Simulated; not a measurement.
# Mn8Sn, r2SCAN: a self-consistent calculation at fixed positions

Program: an electronic-structure code (development build), plane waves with its own PAW datasets. The system is an isolated atom, molecule or cluster in a periodic box.

## Input

Lengths are in Å, energies in eV and positions fractional. Keys for the starting density, mixing and convergence are left out.

```yaml
crystal:
  lattice:
    - [12.641054, 0.0, 0.0]
    - [0.0, 12.641054, 0.0]
    - [0.0, 0.0, 12.641054]
  atoms:
    - { symbol: Mn, position: [0.625157378, 0.374842622, 0.374842622] }
    - { symbol: Mn, position: [0.374842622, 0.625157378, 0.374842622] }
    - { symbol: Mn, position: [0.374842622, 0.374842622, 0.625157378] }
    - { symbol: Mn, position: [0.374842622, 0.374842622, 0.374842622] }
    - { symbol: Mn, position: [0.625157378, 0.625157378, 0.625157378] }
    - { symbol: Sn, position: [0.5, 0.5, 0.5] }
    - { symbol: Mn, position: [0.625157378, 0.625157378, 0.374842622] }
    - { symbol: Mn, position: [0.625157378, 0.374842622, 0.625157378] }
    - { symbol: Mn, position: [0.374842622, 0.625157378, 0.625157378] }
kpoints:
  mp_grid: { grid: [1, 1, 1], shift: [0.0, 0.0, 0.0] }
magnetization:
  spin_polarized: false
scf:
  occupations: { method: fermi_dirac, width: 0.0519 }
  lower_state_search: "off"
hamiltonian:
  pseudopotentials: { kind: paw }
  xc: r2scan
basis:
  ecutwfc: 500
```

## Result

- Free energy: -37219.7213 eV per cell, -4135.5246 eV per atom (its zero depends on the PAW datasets)
- Energy extrapolated to zero smearing: -37219.4990 eV per cell
- Valence electrons: 134
- k-points at the start of the run: 1
- Spin: not polarised

Electrons near each atom are the smooth valence density's integral over a sphere (radii in Å: Mn 1.40, Sn 1.40). The spheres may overlap, only waves up to 11 Å⁻¹ are summed, and the values aren't ionic charges.

| Atom | Electrons |
|---|---|
| Mn 1 | 13.84 |
| Mn 2 | 13.84 |
| Mn 3 | 13.84 |
| Mn 4 | 13.84 |
| Mn 5 | 13.84 |
| Sn 6 | 12.32 |
| Mn 7 | 13.84 |
| Mn 8 | 13.84 |
| Mn 9 | 13.84 |

Long-wave Fourier components of the smooth valence density, as its integral over the cell times exp(-iG·r), in electrons:

| h k l | d, Å | Re | Im |
|---|---|---|---|
| 0 0 1 | 12.641 | -96.3 | 0.00 |
| 0 1 0 | 12.641 | -96.3 | 0.00 |
| 1 0 0 | 12.641 | -96.3 | 0.00 |
| 0 1 1 | 8.939 | 70.2 | 0.00 |
| 0 1 -1 | 8.939 | 70.2 | 0.00 |
| 1 0 1 | 8.939 | 70.2 | 0.00 |
| 1 0 -1 | 8.939 | 70.2 | 0.00 |
| 1 1 0 | 8.939 | 70.2 | 0.00 |
| 1 -1 0 | 8.939 | 70.2 | 0.00 |
| 1 1 1 | 7.298 | -52.0 | 0.00 |
| 1 1 -1 | 7.298 | -52.0 | 0.00 |
| 1 -1 1 | 7.298 | -52.0 | 0.00 |
| 1 -1 -1 | 7.298 | -52.0 | 0.00 |
| 0 0 2 | 6.321 | 12.8 | 0.00 |

This state isn't known to be the ground state.
